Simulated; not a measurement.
# Pb2F2Cl2, PBE with spin-orbit coupling: a self-consistent calculation at fixed positions

Program: an electronic-structure code (development build), plane waves with its own PAW datasets. The cell is strained, with displaced atoms. It was generated, and needn't be a real material.

## Input

Lengths are in Å, energies in eV and positions fractional. Keys for the starting density, mixing and convergence are left out.

```yaml
crystal:
  lattice:
    - [4.070279, -0.001022, -0.080034]
    - [-0.001022, 4.109069, -0.029914]
    - [-0.14085, -0.052645, 7.206485]
  atoms:
    - { symbol: Pb, position: [0.286227, 0.228444, 0.197064] }
    - { symbol: Pb, position: [0.76117, 0.767637, 0.808921] }
    - { symbol: F, position: [0.750869, 0.225689, 0.984265] }
    - { symbol: F, position: [0.195566, 0.782772, 0.024232] }
    - { symbol: Cl, position: [0.25749, 0.271629, 0.656355] }
    - { symbol: Cl, position: [0.741677, 0.742579, 0.374919] }
kpoints:
  mp_grid: { grid: [5, 5, 3], shift: [0.5, 0.5, 0.5] }
magnetization:
  noncollinear: true
  spin_orbit: true
scf:
  occupations: { method: fermi_dirac }
hamiltonian:
  pseudopotentials: { kind: paw_fr }
  xc: pbe
basis:
  ecutwfc: 420
```

## Result

- Free energy: -27669.8789 eV per cell, -4611.6465 eV per atom (its zero depends on the PAW datasets)
- Energy extrapolated to zero smearing: -27669.8789 eV per cell
- Valence electrons: 56
- k-points at the start of the run: 38
- Spin: spinor wavefunctions, with every site's spin moment under 0.01 μB

Electrons near each atom are the smooth valence density's integral over a sphere (radii in Å: Pb 1.40, F 0.96, Cl 1.28). The spheres may overlap, only waves up to 11 Å⁻¹ are summed, and the values aren't ionic charges.

| Atom | Electrons |
|---|---|
| Pb 1 | 11.80 |
| Pb 2 | 11.83 |
| F 3 | 6.70 |
| F 4 | 6.72 |
| Cl 5 | 6.19 |
| Cl 6 | 6.19 |

Long-wave Fourier components of the smooth valence density, as its integral over the cell times exp(-iG·r), in electrons:

| h k l | d, Å | Re | Im |
|---|---|---|---|
| 0 0 1 | 7.202 | 13.8 | 0.28 |
| 0 1 0 | 4.109 | 3.61 | 0.01 |
| 1 0 0 | 4.068 | 0.12 | 0.58 |
| 1 0 -1 | 3.603 | 12.7 | -2.00 |
| 0 0 2 | 3.601 | -3.60 | 0.24 |
| 0 1 -1 | 3.591 | 11.3 | 0.18 |
| 0 1 1 | 3.547 | -4.70 | -1.11 |
| 1 0 1 | 3.484 | -8.78 | 2.14 |
| 1 -1 0 | 2.892 | 10.7 | -3.85 |
| 1 1 0 | 2.889 | -10.1 | 3.73 |
| 1 0 -2 | 2.750 | 19.7 | 1.12 |
| 0 1 -2 | 2.728 | 12.6 | 1.24 |
| 1 1 -1 | 2.718 | 10.5 | 2.48 |
| 1 -1 -1 | 2.700 | -5.60 | -3.53 |

This state isn't known to be the ground state.
